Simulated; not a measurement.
# Cs2SbAgCl6, PBE: a self-consistent calculation at fixed positions

Program: an electronic-structure code (development build), plane waves with its own PAW datasets. The cell matches entry 1546185 of the Crystallography Open Database, at 1.030 times its volume per atom.

## Input

Lengths are in Å, energies in eV and positions fractional. Keys for the starting density, mixing and convergence are left out.

```yaml
crystal:
  lattice:
    - [0.0, 5.384722, 5.384722]
    - [5.384722, 0.0, 5.384722]
    - [5.384722, 5.384722, 0.0]
  atoms:
    - { symbol: Cs, position: [0.25, 0.25, 0.25] }
    - { symbol: Cs, position: [0.75, 0.75, 0.75] }
    - { symbol: Sb, position: [0.0, 0.0, 0.0] }
    - { symbol: Ag, position: [0.5, 0.5, 0.5] }
    - { symbol: Cl, position: [0.75373, 0.24627, 0.24627] }
    - { symbol: Cl, position: [0.24627, 0.75373, 0.24627] }
    - { symbol: Cl, position: [0.24627, 0.75373, 0.75373] }
    - { symbol: Cl, position: [0.75373, 0.24627, 0.75373] }
    - { symbol: Cl, position: [0.24627, 0.24627, 0.75373] }
    - { symbol: Cl, position: [0.75373, 0.75373, 0.24627] }
kpoints:
  mp_grid: { grid: [3, 3, 3], shift: [0.0, 0.0, 0.0] }
magnetization:
  spin_polarized: false
scf:
  occupations: { method: fermi_dirac }
  lower_state_search: "off"
hamiltonian:
  pseudopotentials: { kind: paw }
  xc: pbe
basis:
  ecutwfc: 420
```

## Result

- Free energy: -31906.5857 eV per cell, -3190.6586 eV per atom (its zero depends on the PAW datasets)
- Energy extrapolated to zero smearing: -31906.5856 eV per cell
- Valence electrons: 94
- k-points at the start of the run: 4
- Spin: not polarised

Electrons near each atom are the smooth valence density's integral over a sphere (radii in Å: Cs 1.40, Sb 1.40, Ag 1.40, Cl 1.28). The spheres may overlap, only waves up to 11 Å⁻¹ are summed, and the values aren't ionic charges.

| Atom | Electrons |
|---|---|
| Cs 1 | 6.67 |
| Cs 2 | 6.67 |
| Sb 3 | 12.80 |
| Ag 4 | 17.85 |
| Cl 5 | 6.20 |
| Cl 6 | 6.20 |
| Cl 7 | 6.20 |
| Cl 8 | 6.20 |
| Cl 9 | 6.20 |
| Cl 10 | 6.20 |

Long-wave Fourier components of the smooth valence density, as its integral over the cell times exp(-iG·r), in electrons:

| h k l | d, Å | Re | Im |
|---|---|---|---|
| 0 0 1 | 6.218 | -3.47 | 0.00 |
| 0 1 0 | 6.218 | -3.47 | 0.00 |
| 1 0 0 | 6.218 | -3.47 | 0.00 |
| 1 1 1 | 6.218 | -3.47 | 0.00 |
| 0 1 1 | 5.385 | 27.8 | 0.00 |
| 1 0 1 | 5.385 | 27.8 | 0.00 |
| 1 1 0 | 5.385 | 27.8 | 0.00 |
| 0 1 -1 | 3.808 | 24.3 | 0.00 |
| 1 0 -1 | 3.808 | 24.3 | 0.00 |
| 1 1 2 | 3.808 | 24.3 | 0.00 |
| 1 -1 0 | 3.808 | 24.3 | 0.00 |
| 1 2 1 | 3.808 | 24.3 | 0.00 |
| 2 1 1 | 3.808 | 24.3 | 0.00 |
| 0 1 2 | 3.247 | -4.23 | 0.00 |

This state isn't known to be the ground state.
